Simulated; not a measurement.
# PbVO3, a composed functional: a self-consistent calculation at fixed positions

Program: an electronic-structure code (development build), plane waves with its own PAW datasets. The cell is strained, with displaced atoms. It was generated, and needn't be a real material.

## Input

Lengths are in Å, energies in eV and positions fractional. Keys for the starting density, mixing and convergence are left out.

```yaml
crystal:
  lattice:
    - [3.799848, -0.004441, 0.004804]
    - [-0.004441, 3.827262, 0.010753]
    - [0.005929, 0.013269, 4.681838]
  atoms:
    - { symbol: Pb, position: [0.991304, 0.041147, 0.982915] }
    - { symbol: V, position: [0.469452, 0.515988, 0.558159], spin: 2.0 }
    - { symbol: O, position: [0.538561, 0.488381, 0.206451] }
    - { symbol: O, position: [0.533047, 0.979497, 0.690821] }
    - { symbol: O, position: [0.960833, 0.491657, 0.684123] }
kpoints:
  mp_grid: { grid: [5, 5, 4], shift: [0, 0, 0] }
magnetization:
  spin_polarized: true
scf:
  occupations: { method: fermi_dirac }
hamiltonian:
  pseudopotentials: { kind: paw }
  xc: { exchange: pbe, correlation: pbe, exx: { coeff: 0.367 } }
basis:
  ecutwfc: 420
```

## Result

- Free energy: -16521.9723 eV per cell, -3304.3945 eV per atom (its zero depends on the PAW datasets)
- Energy extrapolated to zero smearing: -16521.9723 eV per cell
- Valence electrons: 45
- k-points at the start of the run: 51
- Spin: collinear
- Total spin moment of the cell: about 1.0 μB

Electrons near each atom are the smooth valence density's integral over a sphere (radii in Å: Pb 1.40, V 1.40, O 0.95). The spheres may overlap, only waves up to 11 Å⁻¹ are summed, and the values aren't ionic charges. The spin moments are the program's own, from other spheres that don't overlap.

| Atom | Electrons | Spin moment, μB |
|---|---|---|
| Pb 1 | 11.96 | 0.00 |
| V 2 | 13.27 | 0.75 |
| O 3 | 5.74 | -0.09 |
| O 4 | 5.77 | 0.00 |
| O 5 | 5.79 | 0.01 |

Long-wave Fourier components of the smooth valence density, as the integral over the cell of the density times exp(-iG·r), in electrons:

| h k l | d, Å | Re | Im |
|---|---|---|---|
| 0 0 1 | 4.682 | -2.04 | 9.51 |
| 0 1 0 | 3.827 | -5.49 | -1.34 |
| 1 0 0 | 3.800 | -4.95 | 2.23 |
| 0 1 1 | 2.971 | 12.9 | -0.59 |
| 0 1 -1 | 2.955 | 14.3 | -4.98 |
| 1 0 1 | 2.954 | 13.1 | 3.28 |
| 1 0 -1 | 2.947 | 13.7 | -0.74 |
| 1 -1 0 | 2.700 | 9.38 | 3.46 |
| 1 1 0 | 2.693 | 9.85 | -2.33 |
| 1 -1 -1 | 2.341 | 5.45 | 6.64 |
| 0 0 2 | 2.341 | 2.04 | -10.5 |
| 1 1 1 | 2.341 | 3.01 | -8.86 |
| 1 -1 1 | 2.337 | 0.52 | -7.80 |
| 1 1 -1 | 2.329 | 2.86 | 5.75 |

This state isn't known to be the ground state. A hybrid can settle in a wrong state on a partly filled d or f shell, so these values are doubtful.
